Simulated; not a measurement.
# TiO, a composed functional: a self-consistent calculation at fixed positions

Program: an electronic-structure code (development build), plane waves with its own PAW datasets. The cell is a known structure type with other elements put in, at an estimated volume. It was generated, and needn't be a real material.

## Input

Lengths are in Å, energies in eV and positions fractional. Keys for the starting density, mixing and convergence are left out.

```yaml
crystal:
  lattice:
    - [1.574133, 0.908824, 2.565874]
    - [-1.574133, 0.908824, 2.565874]
    - [0.0, -1.817647, 2.565874]
  atoms:
    - { symbol: Ti, position: [0.0, 0.0, 0.0], spin: 1.0 }
    - { symbol: O, position: [0.5, 0.5, 0.5] }
kpoints:
  mp_grid: { grid: [7, 7, 7], shift: [0, 0, 0] }
magnetization:
  spin_polarized: true
scf:
  occupations: { method: fermi_dirac }
hamiltonian:
  pseudopotentials: { kind: paw }
  xc:
    exchange: hjs_pbesol
    correlation: pbesol
    exx: { coeff: 0.258, omega: 0.215 }
basis:
  ecutwfc: 420
```

## Result

- Free energy: -3045.7442 eV per cell, -1522.8721 eV per atom (its zero depends on the PAW datasets)
- Energy extrapolated to zero smearing: -3045.7420 eV per cell
- Valence electrons: 18
- k-points at the start of the run: 44
- Spin: collinear, with every site's spin moment under 0.01 μB

Electrons near each atom are the smooth valence density's integral over a sphere (radii in Å: Ti 1.40, O 0.95). The spheres may overlap, only waves up to 11 Å⁻¹ are summed, and the values aren't ionic charges.

| Atom | Electrons |
|---|---|
| Ti 1 | 11.02 |
| O 2 | 5.74 |

Long-wave Fourier components of the smooth valence density, as the integral over the cell of the density times exp(-iG·r), in electrons:

| h k l | d, Å | Re | Im |
|---|---|---|---|
| 1 0 0 | 2.570 | 2.46 | 0.00 |
| 0 0 1 | 2.570 | 2.46 | 0.00 |
| 0 1 0 | 2.570 | 2.39 | 0.00 |
| 1 1 1 | 2.566 | 2.38 | 0.00 |
| 1 1 0 | 2.225 | 8.95 | 0.00 |
| 1 0 1 | 2.225 | 9.03 | 0.00 |
| 0 1 1 | 2.225 | 8.95 | 0.00 |
| 0 1 -1 | 1.574 | 5.31 | 0.00 |
| 1 0 -1 | 1.574 | 5.47 | 0.00 |
| 1 -1 0 | 1.574 | 5.31 | 0.00 |
| 2 1 1 | 1.572 | 5.29 | 0.00 |
| 1 2 1 | 1.572 | 5.13 | 0.00 |
| 1 1 2 | 1.572 | 5.29 | 0.00 |
| 1 1 -1 | 1.342 | 1.00 | 0.00 |

This state isn't known to be the ground state. A hybrid can settle in a wrong state on a partly filled d or f shell, so these values are doubtful.
